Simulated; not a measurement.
# Ba2Sb2Li2, PBE0: a self-consistent calculation at fixed positions

Program: an electronic-structure code (development build), plane waves with its own PAW datasets. The cell matches entry 2200086 of the Crystallography Open Database, at 0.977 times its volume per atom.

## Input

Lengths are in Å, energies in eV and positions fractional. Keys for the starting density, mixing and convergence are left out.

```yaml
crystal:
  lattice:
    - [4.860013, 0.0, 0.0]
    - [-2.430006, 4.208899, 0.0]
    - [0.0, 0.0, 8.943726]
  atoms:
    - { symbol: Ba, position: [0.0, 0.0, 0.0] }
    - { symbol: Ba, position: [0.0, 0.0, 0.5] }
    - { symbol: Sb, position: [0.6667, 0.3333, 0.25] }
    - { symbol: Sb, position: [0.3334, 0.6667, 0.75] }
    - { symbol: Li, position: [0.3333, 0.6667, 0.25] }
    - { symbol: Li, position: [0.6666, 0.3333, 0.75] }
kpoints:
  mp_grid: { grid: [3, 3, 1], shift: [0, 0, 0] }
magnetization:
  spin_polarized: false
scf:
  occupations: { method: fermi_dirac, width: 0.0119 }
hamiltonian:
  pseudopotentials: { kind: paw }
  xc: pbe0
basis:
  ecutwfc: 420
```

## Result

The hybrid ran on the mesh above. Its free energy and density were then corrected to a 4×4×2 mesh, by adding the change that a PBE run showed between the two meshes.

- Free energy: -25298.5963 eV per cell, -4216.4327 eV per atom (its zero depends on the PAW datasets)
- Valence electrons: 56
- k-points at the start of the run: 4
- Spin: not polarised

Electrons near each atom are the smooth valence density's integral over a sphere (radii in Å: Ba 1.40, Sb 1.40, Li 1.40). The spheres may overlap, only waves up to 11 Å⁻¹ are summed, and the values aren't ionic charges.

| Atom | Electrons |
|---|---|
| Ba 1 | 7.36 |
| Ba 2 | 7.36 |
| Sb 3 | 13.22 |
| Sb 4 | 13.22 |
| Li 5 | 2.68 |
| Li 6 | 2.68 |

Long-wave Fourier components of the smooth valence density, as its integral over the cell times exp(-iG·r), in electrons:

| h k l | d, Å | Re | Im |
|---|---|---|---|
| 0 0 2 | 4.472 | -16.3 | 0.00 |
| 0 1 0 | 4.209 | -2.59 | 0.00 |
| 1 0 0 | 4.209 | -2.60 | 0.00 |
| 1 -1 0 | 4.209 | -2.60 | 0.00 |
| 0 1 1 | 3.808 | -14.9 | 0.00 |
| 0 1 -1 | 3.808 | 14.9 | 0.00 |
| 1 0 1 | 3.808 | 14.9 | -0.01 |
| 1 0 -1 | 3.808 | -14.9 | 0.01 |
| 1 -1 1 | 3.808 | -14.9 | 0.01 |
| 1 -1 -1 | 3.808 | 14.9 | -0.01 |
| 0 1 2 | 3.065 | 18.0 | 0.00 |
| 0 1 -2 | 3.065 | 18.0 | 0.00 |
| 1 0 2 | 3.065 | 18.0 | 0.00 |
| 1 0 -2 | 3.065 | 18.0 | 0.00 |

This state isn't known to be the ground state.
